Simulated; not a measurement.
# RhO2Ag2, PBE with spin-orbit coupling: a self-consistent calculation at fixed positions

Program: an electronic-structure code (development build), plane waves with its own PAW datasets. The cell is a known structure type with other elements put in, at an estimated volume. It was generated, and needn't be a real material.

## Input

Lengths are in Å, energies in eV and positions fractional. Keys for the starting density, mixing and convergence are left out.

```yaml
crystal:
  lattice:
    - [0.0, 2.93217, 0.0]
    - [2.539356, -1.466085, 0.0]
    - [-0.846445, 1.466085, -8.078128]
  atoms:
    - { symbol: Rh, position: [0.0, 0.0, 0.0], spin: 1, spin_axis: [-0.10255, 0.17763, -0.97874] }
    - { symbol: O, position: [0.3894, 0.6521, 0.8733] }
    - { symbol: O, position: [0.6106, 0.3479, 0.1267] }
    - { symbol: Ag, position: [0.7911, 0.22333, 0.64113] }
    - { symbol: Ag, position: [0.2089, 0.77667, 0.35887] }
kpoints:
  mp_grid: { grid: [7, 7, 3], shift: [0.0, 0.0, 0.0] }
magnetization:
  noncollinear: true
  spin_orbit: true
scf:
  occupations: { method: methfessel_paxton, width: 0.1035 }
hamiltonian:
  pseudopotentials: { kind: paw_fr }
  xc: pbe
basis:
  ecutwfc: 420
```

## Result

- Free energy: -22721.5104 eV per cell, -4544.3021 eV per atom (its zero depends on the PAW datasets)
- Energy extrapolated to zero smearing: -22721.5097 eV per cell
- Valence electrons: 67
- k-points at the start of the run: 74
- Spin: spinor wavefunctions, with every site's spin moment under 0.01 μB

Electrons near each atom are the smooth valence density's integral over a sphere (radii in Å: Rh 1.40, O 0.95, Ag 1.40). The spheres may overlap, only waves up to 11 Å⁻¹ are summed, and the values aren't ionic charges.

| Atom | Electrons |
|---|---|
| Rh 1 | 17.24 |
| O 2 | 5.75 |
| O 3 | 5.75 |
| Ag 4 | 18.04 |
| Ag 5 | 18.04 |

Long-wave Fourier components of the smooth valence density, as its integral over the cell times exp(-iG·r), in electrons:

| h k l | d, Å | Re | Im |
|---|---|---|---|
| 0 0 1 | 8.078 | 1.27 | 0.00 |
| 0 0 2 | 4.039 | 6.74 | 0.00 |
| 0 0 3 | 2.693 | 24.2 | 0.00 |
| 0 1 0 | 2.526 | 8.24 | 0.00 |
| 1 0 0 | 2.526 | 8.71 | 0.00 |
| 1 -1 1 | 2.526 | 8.71 | 0.00 |
| 0 1 -1 | 2.485 | -8.43 | 0.00 |
| 1 0 1 | 2.485 | -11.3 | 0.00 |
| 1 -1 0 | 2.485 | -11.3 | 0.00 |
| 0 1 1 | 2.342 | 14.5 | 0.00 |
| 1 0 -1 | 2.342 | 13.0 | 0.00 |
| 1 -1 2 | 2.342 | 13.0 | 0.00 |
| 0 1 -2 | 2.249 | 31.8 | 0.00 |
| 1 0 2 | 2.249 | 29.9 | 0.00 |

This state isn't known to be the ground state.
